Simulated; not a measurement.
# FNa, a composed functional: a self-consistent calculation at fixed positions

Program: an electronic-structure code (development build), plane waves with its own PAW datasets. The cell matches entry 9007457 of the Crystallography Open Database, at 0.982 times its volume per atom.

## Input

Lengths are in Å, energies in eV and positions fractional. Keys for the starting density, mixing and convergence are left out.

```yaml
crystal:
  lattice:
    - [0.0, 2.30269, 2.30269]
    - [2.30269, 0.0, 2.30269]
    - [2.30269, 2.30269, 0.0]
  atoms:
    - { symbol: F, position: [0.5, 0.5, 0.5] }
    - { symbol: Na, position: [0.0, 0.0, 0.0] }
kpoints:
  mp_grid: { grid: [7, 7, 7], shift: [0.0, 0.0, 0.0] }
magnetization:
  spin_polarized: false
scf:
  occupations: { method: tetrahedron }
  lower_state_search: "off"
hamiltonian:
  pseudopotentials: { kind: paw }
  xc: { exchange: r2scan, correlation: pbesol }
basis:
  ecutwfc: 500
```

## Result

- Free energy: -2304.7711 eV per cell, -1152.3856 eV per atom (its zero depends on the PAW datasets)
- Valence electrons: 16
- k-points at the start of the run: 20
- Spin: not polarised

Electrons near each atom are the smooth valence density's integral over a sphere (radii in Å: F 0.96, Na 1.40). The spheres may overlap, only waves up to 11 Å⁻¹ are summed, and the values aren't ionic charges.

| Atom | Electrons |
|---|---|
| F 1 | 6.77 |
| Na 2 | 8.45 |

Long-wave Fourier components of the smooth valence density, as its integral over the cell times exp(-iG·r), in electrons:

| h k l | d, Å | Re | Im |
|---|---|---|---|
| 0 0 1 | 2.659 | 1.14 | 0.00 |
| 0 1 0 | 2.659 | 1.14 | 0.00 |
| 1 0 0 | 2.659 | 1.14 | 0.00 |
| 1 1 1 | 2.659 | 1.14 | 0.00 |
| 0 1 1 | 2.303 | 10.5 | 0.00 |
| 1 0 1 | 2.303 | 10.5 | 0.00 |
| 1 1 0 | 2.303 | 10.5 | 0.00 |
| 0 1 -1 | 1.628 | 7.45 | 0.00 |
| 1 0 -1 | 1.628 | 7.45 | 0.00 |
| 1 1 2 | 1.628 | 7.45 | 0.00 |
| 1 -1 0 | 1.628 | 7.45 | 0.00 |
| 1 2 1 | 1.628 | 7.45 | 0.00 |
| 2 1 1 | 1.628 | 7.45 | 0.00 |
| 1 1 -1 | 1.389 | 1.32 | 0.00 |

This state isn't known to be the ground state.
